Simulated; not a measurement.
# Al4Th2, PBE: a self-consistent calculation at fixed positions

Program: an electronic-structure code (development build), plane waves with its own PAW datasets. The cell is strained, with displaced atoms. It was generated, and needn't be a real material.

## Input

Lengths are in Å, energies in eV and positions fractional. Keys for the starting density, mixing and convergence are left out.

```yaml
crystal:
  lattice:
    - [4.479278, 0.001258, -0.008808]
    - [-2.246903, 3.879822, 4.2128]
    - [2.230195, -3.828154, 4.156817]
  atoms:
    - { symbol: Al, position: [0.33478, 0.093255, 0.421019] }
    - { symbol: Al, position: [0.349282, 0.588431, 0.918904] }
    - { symbol: Al, position: [0.652072, 0.420431, 0.08655] }
    - { symbol: Al, position: [0.657526, 0.912721, 0.575369] }
    - { symbol: Th, position: [0.993164, 0.993956, 0.997584] }
    - { symbol: Th, position: [0.015084, 0.510969, 0.490215] }
kpoints:
  mp_grid: { grid: [5, 3, 3], shift: [0.5, 0.0, 0.5] }
magnetization:
  spin_polarized: false
scf:
  occupations: { method: gaussian, width: 0.2116 }
  lower_state_search: "off"
hamiltonian:
  pseudopotentials: { kind: paw }
  xc: pbe
basis:
  ecutwfc: 420
```

## Result

- Free energy: -28619.8774 eV per cell, -4769.9796 eV per atom (its zero depends on the PAW datasets)
- Energy extrapolated to zero smearing: -28619.8544 eV per cell
- Valence electrons: 36
- k-points at the start of the run: 23
- Spin: not polarised

Electrons near each atom are the smooth valence density's integral over a sphere (radii in Å: Al 1.40, Th 1.40). The spheres may overlap, only waves up to 11 Å⁻¹ are summed, and the values aren't ionic charges.

| Atom | Electrons |
|---|---|
| Al 1 | 2.19 |
| Al 2 | 2.21 |
| Al 3 | 2.21 |
| Al 4 | 2.20 |
| Th 5 | 8.45 |
| Th 6 | 8.46 |

Long-wave Fourier components of the smooth valence density, as the integral over the cell of the density times exp(-iG·r), in electrons:

| h k l | d, Å | Re | Im |
|---|---|---|---|
| 0 1 0 | 5.705 | -0.07 | 0.96 |
| 0 0 1 | 5.636 | -0.06 | -0.50 |
| 0 1 1 | 4.184 | 7.52 | 0.45 |
| 1 -1 0 | 3.956 | 0.26 | 0.19 |
| 1 0 1 | 3.943 | -0.08 | 0.56 |
| 1 0 0 | 3.874 | 8.89 | -0.33 |
| 1 -1 1 | 3.872 | 9.45 | 0.25 |
| 0 1 -1 | 3.854 | 9.12 | -0.57 |
| 1 -2 0 | 2.856 | 7.37 | 0.08 |
| 0 2 0 | 2.853 | 7.27 | -0.23 |
| 1 1 1 | 2.847 | 7.48 | -0.03 |
| 1 -1 -1 | 2.839 | 7.32 | -0.28 |
| 1 0 2 | 2.828 | 7.05 | 0.33 |
| 0 0 2 | 2.818 | 7.16 | 0.48 |

This state isn't known to be the ground state.
